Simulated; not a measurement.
# K2Te, PBE: a self-consistent calculation at fixed positions

Program: an electronic-structure code (development build), plane waves with its own PAW datasets. The cell matches entry 1532221 of the Crystallography Open Database, at 0.956 times its volume per atom.

## Input

Lengths are in Å, energies in eV and positions fractional. Keys for the starting density, mixing and convergence are left out.

```yaml
crystal:
  lattice:
    - [0.0, 4.055655, 4.055655]
    - [4.055655, 0.0, 4.055655]
    - [4.055655, 4.055655, 0.0]
  atoms:
    - { symbol: K, position: [0.25, 0.25, 0.25] }
    - { symbol: K, position: [0.75, 0.75, 0.75] }
    - { symbol: Te, position: [0.0, 0.0, 0.0] }
kpoints:
  mp_grid: { grid: [4, 4, 4], shift: [0.0, 0.0, 0.0] }
magnetization:
  spin_polarized: false
scf:
  occupations: { method: fermi_dirac, width: 0.0164 }
  lower_state_search: "off"
hamiltonian:
  pseudopotentials: { kind: paw }
  xc: pbe
basis:
  ecutwfc: 420
```

## Result

- Free energy: -10058.6223 eV per cell, -3352.8741 eV per atom (its zero depends on the PAW datasets)
- Energy extrapolated to zero smearing: -10058.6223 eV per cell
- Valence electrons: 34
- k-points at the start of the run: 8
- Spin: not polarised

Electrons near each atom are the smooth valence density's integral over a sphere (radii in Å: K 1.40, Te 1.40). The spheres may overlap, only waves up to 11 Å⁻¹ are summed, and the values aren't ionic charges.

| Atom | Electrons |
|---|---|
| K 1 | 7.84 |
| K 2 | 7.84 |
| Te 3 | 14.17 |

Long-wave Fourier components of the smooth valence density, as its integral over the cell times exp(-iG·r), in electrons:

| h k l | d, Å | Re | Im |
|---|---|---|---|
| 0 0 1 | 4.683 | 12.8 | 0.00 |
| 0 1 0 | 4.683 | 12.8 | 0.00 |
| 1 0 0 | 4.683 | 12.8 | 0.00 |
| 1 1 1 | 4.683 | 12.8 | 0.00 |
| 0 1 1 | 4.056 | -0.72 | 0.00 |
| 1 0 1 | 4.056 | -0.72 | 0.00 |
| 1 1 0 | 4.056 | -0.72 | 0.00 |
| 0 1 -1 | 2.868 | 18.6 | 0.00 |
| 1 0 -1 | 2.868 | 18.6 | 0.00 |
| 1 1 2 | 2.868 | 18.6 | 0.00 |
| 1 2 1 | 2.868 | 18.6 | 0.00 |
| 1 -1 0 | 2.868 | 18.6 | 0.00 |
| 2 1 1 | 2.868 | 18.6 | 0.00 |
| 0 1 2 | 2.446 | 7.53 | 0.00 |

This state isn't known to be the ground state.
